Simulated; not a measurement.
# GeHo3, PBE: a self-consistent calculation at fixed positions

Program: an electronic-structure code (development build), plane waves with its own PAW datasets. The cell is a known structure type with other elements put in, then strained and with its atoms displaced. It was generated, and needn't be a real material.

## Input

Lengths are in Å, energies in eV and positions fractional. Keys for the starting density, mixing and convergence are left out.

```yaml
crystal:
  lattice:
    - [4.450933, -0.003373, -0.056697]
    - [-0.003373, 4.554593, -0.006071]
    - [-0.056697, -0.006071, 4.651642]
  atoms:
    - { symbol: Ge, position: [1.7e-05, 0.028225, 0.999595], spin: 0.0 }
    - { symbol: Ho, position: [0.000831, 0.50251, 0.507792], spin: 4.0 }
    - { symbol: Ho, position: [0.482521, 0.034323, 0.502011], spin: -4.0 }
    - { symbol: Ho, position: [0.511642, 0.529688, 0.984272], spin: 4.0 }
kpoints:
  mp_grid: { grid: [4, 4, 4], shift: [0.5, 0.5, 0.0] }
magnetization:
  spin_polarized: true
scf:
  occupations: { method: fermi_dirac }
hamiltonian:
  pseudopotentials: { kind: paw }
  xc: pbe
basis:
  ecutwfc: 420
```

## Result

- Free energy: -38254.1212 eV per cell, -9563.5303 eV per atom (its zero depends on the PAW datasets)
- Energy extrapolated to zero smearing: -38253.9465 eV per cell
- Valence electrons: 77
- k-points at the start of the run: 32
- Spin: collinear
- Total spin moment of the cell: about 3.5 μB

Electrons near each atom are the smooth valence density's integral over a sphere (radii in Å: Ge 1.40, Ho 1.40). The spheres may overlap, only waves up to 11 Å⁻¹ are summed, and the values aren't ionic charges. The spin moments are the program's own, from other spheres that don't overlap.

| Atom | Electrons | Spin moment, μB |
|---|---|---|
| Ge 1 | 12.96 | -0.01 |
| Ho 2 | 19.09 | 3.50 |
| Ho 3 | 19.07 | -3.52 |
| Ho 4 | 19.07 | 3.51 |

Long-wave Fourier components of the smooth valence density, as its integral over the cell times exp(-iG·r), in electrons:

| h k l | d, Å | Re | Im |
|---|---|---|---|
| 0 0 1 | 4.651 | -5.29 | 2.77 |
| 0 1 0 | 4.555 | -5.46 | -2.30 |
| 1 0 0 | 4.450 | -4.98 | -0.71 |
| 0 1 -1 | 3.258 | -3.30 | 5.53 |
| 1 0 -1 | 3.256 | -3.87 | 3.53 |
| 0 1 1 | 3.250 | -3.74 | 1.77 |
| 1 -1 0 | 3.185 | -3.43 | -1.26 |
| 1 1 0 | 3.180 | -4.47 | -3.62 |
| 1 0 1 | 3.176 | -3.96 | 1.79 |
| 1 1 -1 | 2.650 | 44.9 | -6.71 |
| 1 -1 -1 | 2.648 | 45.0 | 6.55 |
| 1 -1 1 | 2.609 | 44.3 | 7.41 |
| 1 1 1 | 2.602 | 44.8 | -5.76 |
| 0 0 2 | 2.325 | 41.0 | 0.84 |

This state isn't known to be the ground state. An open f shell has many self-consistent states, and a run often ends in a higher one.
